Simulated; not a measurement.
# Mn6Ge6Zr, PBE: a self-consistent calculation at fixed positions

Program: an electronic-structure code (development build), plane waves with its own PAW datasets. The cell is strained, with displaced atoms. It was generated, and needn't be a real material.

## Input

Lengths are in Å, energies in eV and positions fractional. Keys for the starting density, mixing and convergence are left out.

```yaml
crystal:
  lattice:
    - [2.690358, 4.461384, -0.025368]
    - [-2.61646, 4.418718, 0.02375]
    - [-0.077412, -0.001472, 8.163596]
  atoms:
    - { symbol: Mn, position: [0.483511, 0.497447, 0.247292] }
    - { symbol: Mn, position: [0.493833, 0.002541, 0.247964] }
    - { symbol: Mn, position: [0.981987, 0.524163, 0.250634] }
    - { symbol: Mn, position: [0.026788, 0.498308, 0.739453] }
    - { symbol: Mn, position: [0.474889, 0.008894, 0.749322] }
    - { symbol: Mn, position: [0.506537, 0.504239, 0.746209] }
    - { symbol: Ge, position: [0.334967, 0.330666, 0.489273] }
    - { symbol: Ge, position: [0.665277, 0.658852, 0.482142] }
    - { symbol: Zr, position: [0.985873, 0.996394, 0.500417] }
    - { symbol: Ge, position: [0.993706, 0.01639, 0.169654] }
    - { symbol: Ge, position: [0.017567, 0.990794, 0.85365] }
    - { symbol: Ge, position: [0.334202, 0.317938, 0.001862] }
    - { symbol: Ge, position: [0.673563, 0.661295, 0.001593] }
kpoints:
  mp_grid: { grid: [4, 4, 3], shift: [0.0, 0.5, 0.0] }
magnetization:
  spin_polarized: false
scf:
  occupations: { method: fermi_dirac }
  lower_state_search: "off"
hamiltonian:
  pseudopotentials: { kind: paw }
  xc: pbe
basis:
  ecutwfc: 420
```

## Result

- Free energy: -53348.1016 eV per cell, -4103.7001 eV per atom (its zero depends on the PAW datasets)
- Energy extrapolated to zero smearing: -53347.7288 eV per cell
- Valence electrons: 186
- k-points at the start of the run: 24
- Spin: not polarised

Electrons near each atom are the smooth valence density's integral over a sphere (radii in Å: Mn 1.40, Ge 1.40, Zr 1.40). The spheres may overlap, only waves up to 11 Å⁻¹ are summed, and the values aren't ionic charges.

| Atom | Electrons |
|---|---|
| Mn 1 | 14.87 |
| Mn 2 | 14.87 |
| Mn 3 | 14.87 |
| Mn 4 | 14.71 |
| Mn 5 | 14.74 |
| Mn 6 | 14.72 |
| Ge 7 | 13.30 |
| Ge 8 | 13.30 |
| Zr 9 | 9.94 |
| Ge 10 | 13.06 |
| Ge 11 | 12.99 |
| Ge 12 | 13.12 |
| Ge 13 | 13.08 |

Long-wave Fourier components of the smooth valence density, as the integral over the cell of the density times exp(-iG·r), in electrons:

| h k l | d, Å | Re | Im |
|---|---|---|---|
| 0 0 1 | 8.162 | 2.76 | -3.71 |
| 1 0 0 | 4.588 | -16.7 | -3.75 |
| 0 1 0 | 4.522 | -16.4 | -0.43 |
| 1 1 0 | 4.440 | -17.1 | 0.29 |
| 0 0 2 | 4.081 | -29.6 | 1.86 |
| 1 0 -1 | 4.027 | -0.90 | -1.04 |
| 0 1 1 | 3.982 | 7.04 | -0.41 |
| 1 0 1 | 3.972 | 8.83 | -0.64 |
| 0 1 -1 | 3.929 | 5.47 | -0.83 |
| 1 1 -1 | 3.900 | 2.43 | -2.32 |
| 1 1 1 | 3.900 | 4.76 | -1.31 |
| 1 0 -2 | 3.074 | -0.06 | 4.65 |
| 0 1 2 | 3.054 | -2.07 | -0.02 |
| 1 0 2 | 3.025 | 0.46 | 3.42 |

This state isn't known to be the ground state. Spin polarisation was switched off, and a magnetic state may lie much lower.
